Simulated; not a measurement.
# LaSr, r2SCAN: a self-consistent calculation at fixed positions

Program: an electronic-structure code (development build), plane waves with its own PAW datasets. The cell is a known structure type with other elements put in, at an estimated volume. It was generated, and needn't be a real material.

## Input

Lengths are in Å, energies in eV and positions fractional. Keys for the starting density, mixing and convergence are left out.

```yaml
crystal:
  lattice:
    - [4.038072, 0.0, 0.0]
    - [0.0, 4.038072, 0.0]
    - [0.0, 0.0, 4.038072]
  atoms:
    - { symbol: La, position: [0.5, 0.5, 0.5] }
    - { symbol: Sr, position: [0.0, 0.0, 0.0] }
kpoints:
  mp_grid: { grid: [5, 5, 5], shift: [0.5, 0.5, 0.5] }
magnetization:
  spin_polarized: false
scf:
  occupations: { method: fermi_dirac }
  lower_state_search: "off"
hamiltonian:
  pseudopotentials: { kind: paw }
  xc: r2scan
basis:
  ecutwfc: 500
```

## Result

- Free energy: -9818.7963 eV per cell, -4909.3981 eV per atom (its zero depends on the PAW datasets)
- Energy extrapolated to zero smearing: -9818.7496 eV per cell
- Valence electrons: 21
- k-points at the start of the run: 10
- Spin: not polarised

Electrons near each atom are the smooth valence density's integral over a sphere (radii in Å: La 1.40, Sr 1.40). The spheres may overlap, only waves up to 11 Å⁻¹ are summed, and the values aren't ionic charges.

| Atom | Electrons |
|---|---|
| La 1 | 8.32 |
| Sr 2 | 8.19 |

Long-wave Fourier components of the smooth valence density, as its integral over the cell times exp(-iG·r), in electrons:

| h k l | d, Å | Re | Im |
|---|---|---|---|
| 0 0 1 | 4.038 | 0.19 | 0.00 |
| 0 1 0 | 4.038 | 0.19 | 0.00 |
| 1 0 0 | 4.038 | 0.19 | 0.00 |
| 0 1 1 | 2.855 | 7.88 | 0.00 |
| 0 1 -1 | 2.855 | 7.88 | 0.00 |
| 1 0 1 | 2.855 | 7.88 | 0.00 |
| 1 0 -1 | 2.855 | 7.88 | 0.00 |
| 1 1 0 | 2.855 | 7.88 | 0.00 |
| 1 -1 0 | 2.855 | 7.88 | 0.00 |
| 1 1 1 | 2.331 | 0.92 | 0.00 |
| 1 1 -1 | 2.331 | 0.92 | 0.00 |
| 1 -1 1 | 2.331 | 0.92 | 0.00 |
| 1 -1 -1 | 2.331 | 0.92 | 0.00 |
| 0 0 2 | 2.019 | 4.00 | 0.00 |

This state isn't known to be the ground state.
